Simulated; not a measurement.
# Se2Al4O8, PBE: a self-consistent calculation at fixed positions

Program: an electronic-structure code (development build), plane waves with its own PAW datasets. The cell is a known structure type with other elements put in, at an estimated volume. It was generated, and needn't be a real material.

## Input

Lengths are in Å, energies in eV and positions fractional. Keys for the starting density, mixing and convergence are left out.

```yaml
crystal:
  lattice:
    - [0.0, 4.563925, 4.563925]
    - [4.563925, 0.0, 4.563925]
    - [4.563925, 4.563925, 0.0]
  atoms:
    - { symbol: Se, position: [0.0, 0.0, 0.0] }
    - { symbol: Se, position: [0.25, 0.25, 0.25] }
    - { symbol: Al, position: [0.625, 0.625, 0.625] }
    - { symbol: Al, position: [0.125, 0.625, 0.625] }
    - { symbol: Al, position: [0.625, 0.625, 0.125] }
    - { symbol: Al, position: [0.625, 0.125, 0.625] }
    - { symbol: O, position: [0.386, 0.386, 0.386] }
    - { symbol: O, position: [0.408, 0.864, 0.864] }
    - { symbol: O, position: [0.386, 0.386, 0.842] }
    - { symbol: O, position: [0.864, 0.408, 0.864] }
    - { symbol: O, position: [0.842, 0.386, 0.386] }
    - { symbol: O, position: [0.864, 0.864, 0.864] }
    - { symbol: O, position: [0.386, 0.842, 0.386] }
    - { symbol: O, position: [0.864, 0.864, 0.408] }
kpoints:
  mp_grid: { grid: [4, 4, 4], shift: [0.0, 0.0, 0.0] }
magnetization:
  spin_polarized: false
scf:
  occupations: { method: fermi_dirac, width: 0.0285 }
  lower_state_search: "off"
hamiltonian:
  pseudopotentials: { kind: paw }
  xc: pbe
basis:
  ecutwfc: 420
```

## Result

- Free energy: -17626.5603 eV per cell, -1259.0400 eV per atom (its zero depends on the PAW datasets)
- Energy extrapolated to zero smearing: -17626.5509 eV per cell
- Valence electrons: 92
- k-points at the start of the run: 8
- Spin: not polarised

Electrons near each atom are the smooth valence density's integral over a sphere (radii in Å: Se 1.40, Al 1.40, O 0.95). The spheres may overlap, only waves up to 11 Å⁻¹ are summed, and the values aren't ionic charges.

| Atom | Electrons |
|---|---|
| Se 1 | 14.74 |
| Se 2 | 14.74 |
| Al 3 | 2.02 |
| Al 4 | 2.02 |
| Al 5 | 2.02 |
| Al 6 | 2.02 |
| O 7 | 5.57 |
| O 8 | 5.57 |
| O 9 | 5.57 |
| O 10 | 5.57 |
| O 11 | 5.57 |
| O 12 | 5.57 |
| O 13 | 5.57 |
| O 14 | 5.57 |

Long-wave Fourier components of the smooth valence density, as its integral over the cell times exp(-iG·r), in electrons:

| h k l | d, Å | Re | Im |
|---|---|---|---|
| 0 0 1 | 5.270 | 8.23 | -8.23 |
| 0 1 0 | 5.270 | 8.23 | -8.23 |
| 1 0 0 | 5.270 | 8.23 | -8.23 |
| 1 1 1 | 5.270 | 8.23 | 8.23 |
| 0 1 -1 | 3.227 | 23.1 | 0.00 |
| 1 0 -1 | 3.227 | 23.1 | 0.00 |
| 1 1 2 | 3.227 | 23.1 | 0.00 |
| 1 2 1 | 3.227 | 23.1 | 0.00 |
| 1 -1 0 | 3.227 | 23.1 | 0.00 |
| 2 1 1 | 3.227 | 23.1 | 0.00 |
| 0 1 2 | 2.752 | 9.56 | 9.56 |
| 0 2 1 | 2.752 | 9.56 | 9.56 |
| 1 0 2 | 2.752 | 9.56 | 9.56 |
| 1 1 -1 | 2.752 | 9.56 | -9.56 |

This state isn't known to be the ground state.
